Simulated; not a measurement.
# Sr2Cu3S2O2, PBE +U: a self-consistent calculation at fixed positions

Program: an electronic-structure code (development build), plane waves with its own PAW datasets. The cell matches entry 1521705 of the Crystallography Open Database, at 0.992 times its volume per atom.

## Input

Lengths are in Å, energies in eV and positions fractional. Keys for the starting density, mixing and convergence are left out.

```yaml
crystal:
  lattice:
    - [-1.95552894, 1.95552894, 9.08797133]
    - [1.95552894, -1.95552894, 9.08797133]
    - [1.95552894, 1.95552894, -9.08797133]
  atoms:
    - { symbol: Sr, position: [0.5921, 0.5921, 0.0] }
    - { symbol: Sr, position: [0.4079, 0.4079, 0.0] }
    - { symbol: Cu, position: [0.0, 0.0, 0.0] }
    - { symbol: S, position: [0.171, 0.171, 0.0] }
    - { symbol: S, position: [0.829, 0.829, 0.0] }
    - { symbol: Cu, position: [0.25, 0.75, 0.5] }
    - { symbol: Cu, position: [0.75, 0.25, 0.5] }
    - { symbol: O, position: [0.0, 0.5, 0.5] }
    - { symbol: O, position: [0.5, 0.0, 0.5] }
kpoints:
  mp_grid: { grid: [5, 5, 6], shift: [0.5, 0.5, 0.5] }
magnetization:
  spin_polarized: true
scf:
  occupations: { method: fermi_dirac, width: 0.0856 }
hamiltonian:
  pseudopotentials: { kind: paw }
  xc: pbe
  hubbard: { projectors: atomic, sites: [{ species: Cu, l: d, u_eff: 6.6 }] }
basis:
  ecutwfc: 420
```

## Result

- Free energy: -29908.1517 eV per cell, -3323.1280 eV per atom (its zero depends on the PAW datasets)
- Energy extrapolated to zero smearing: -29908.1340 eV per cell
- Valence electrons: 101
- k-points at the start of the run: 45
- Spin: collinear, with every site's spin moment under 0.01 μB

Electrons near each atom are the smooth valence density's integral over a sphere (radii in Å: Sr 1.40, Cu 1.40, S 1.32, O 0.95). The spheres may overlap, only waves up to 11 Å⁻¹ are summed, and the values aren't ionic charges.

| Atom | Electrons |
|---|---|
| Sr 1 | 8.11 |
| Sr 2 | 8.11 |
| Cu 3 | 19.18 |
| S 4 | 5.45 |
| S 5 | 5.45 |
| Cu 6 | 18.65 |
| Cu 7 | 18.65 |
| O 8 | 5.67 |
| O 9 | 5.67 |

Long-wave Fourier components of the smooth valence density, as its integral over the cell times exp(-iG·r), in electrons:

| h k l | d, Å | Re | Im |
|---|---|---|---|
| 1 1 -1 | 9.088 | -5.47 | 0.00 |
| 2 2 -2 | 4.544 | 48.4 | 0.00 |
| 0 1 -1 | 3.824 | 9.43 | 0.00 |
| 0 1 0 | 3.824 | 9.43 | 0.00 |
| 1 0 0 | 3.824 | 9.43 | 0.00 |
| 1 0 -1 | 3.824 | 9.43 | 0.00 |
| 1 2 -1 | 3.286 | 10.6 | 0.00 |
| 1 2 -2 | 3.286 | 10.6 | 0.00 |
| 2 1 -1 | 3.286 | 10.6 | 0.00 |
| 2 1 -2 | 3.286 | 10.6 | 0.00 |
| 3 3 -3 | 3.029 | -9.27 | 0.00 |
| 0 0 1 | 2.765 | -9.75 | 0.00 |
| 1 -1 0 | 2.765 | -9.75 | 0.00 |
| 2 3 -3 | 2.663 | 23.9 | 0.00 |

This state isn't known to be the ground state.
